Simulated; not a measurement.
# Rb2F6RhNa, PBE: a self-consistent calculation at fixed positions

Program: an electronic-structure code (development build), plane waves with its own PAW datasets. The cell is a known structure type with other elements put in, then strained and with its atoms displaced. It was generated, and needn't be a real material.

## Input

Lengths are in Å, energies in eV and positions fractional. Keys for the starting density, mixing and convergence are left out.

```yaml
crystal:
  lattice:
    - [-0.165325, 4.359334, 4.191946]
    - [4.037036, 0.031961, 3.99466]
    - [4.250653, 4.375666, -0.181656]
  atoms:
    - { symbol: Rb, position: [0.210191, 0.244018, 0.289016] }
    - { symbol: Rb, position: [0.71349, 0.728333, 0.766537] }
    - { symbol: F, position: [0.730065, 0.20623, 0.268975] }
    - { symbol: F, position: [0.223763, 0.798542, 0.238872] }
    - { symbol: F, position: [0.233623, 0.735184, 0.776237] }
    - { symbol: F, position: [0.716388, 0.246301, 0.819738] }
    - { symbol: F, position: [0.214436, 0.260405, 0.772244] }
    - { symbol: F, position: [0.764504, 0.771267, 0.222015] }
    - { symbol: Rh, position: [0.034619, 0.04172, 0.957173] }
    - { symbol: Na, position: [0.540445, 0.508225, 0.462018] }
kpoints:
  mp_grid: { grid: [4, 4, 4], shift: [0.5, 0.5, 0.0] }
magnetization:
  spin_polarized: false
scf:
  occupations: { method: fermi_dirac }
  lower_state_search: "off"
hamiltonian:
  pseudopotentials: { kind: paw }
  xc: pbe
basis:
  ecutwfc: 420
```

## Result

- Free energy: -19277.9599 eV per cell, -1927.7960 eV per atom (its zero depends on the PAW datasets)
- Energy extrapolated to zero smearing: -19277.9416 eV per cell
- Valence electrons: 86
- k-points at the start of the run: 32
- Spin: not polarised

Electrons near each atom are the smooth valence density's integral over a sphere (radii in Å: Rb 1.40, F 0.96, Rh 1.40, Na 1.40). The spheres may overlap, only waves up to 11 Å⁻¹ are summed, and the values aren't ionic charges.

| Atom | Electrons |
|---|---|
| Rb 1 | 7.48 |
| Rb 2 | 7.48 |
| F 3 | 6.67 |
| F 4 | 6.68 |
| F 5 | 6.67 |
| F 6 | 6.68 |
| F 7 | 6.94 |
| F 8 | 6.69 |
| Rh 9 | 16.94 |
| Na 10 | 8.58 |

Long-wave Fourier components of the smooth valence density, as its integral over the cell times exp(-iG·r), in electrons:

| h k l | d, Å | Re | Im |
|---|---|---|---|
| 0 0 1 | 5.070 | 10.5 | 1.27 |
| 1 0 0 | 5.045 | 7.78 | -0.80 |
| 1 1 1 | 4.779 | 9.93 | -1.88 |
| 0 1 0 | 4.732 | 8.54 | -3.17 |
| 1 0 1 | 4.351 | 21.7 | 0.46 |
| 0 1 1 | 4.213 | 20.5 | -3.01 |
| 1 1 0 | 4.171 | 19.5 | -7.24 |
| 1 0 -1 | 3.107 | 12.0 | -4.21 |
| 1 1 2 | 3.045 | 15.6 | 4.81 |
| 2 1 1 | 3.018 | 12.4 | -1.53 |
| 1 -1 0 | 3.010 | 14.9 | -0.58 |
| 0 1 -1 | 3.005 | 13.1 | -0.73 |
| 1 2 1 | 2.839 | 12.6 | -8.74 |
| 1 0 2 | 2.634 | 1.13 | 2.36 |

This state isn't known to be the ground state.
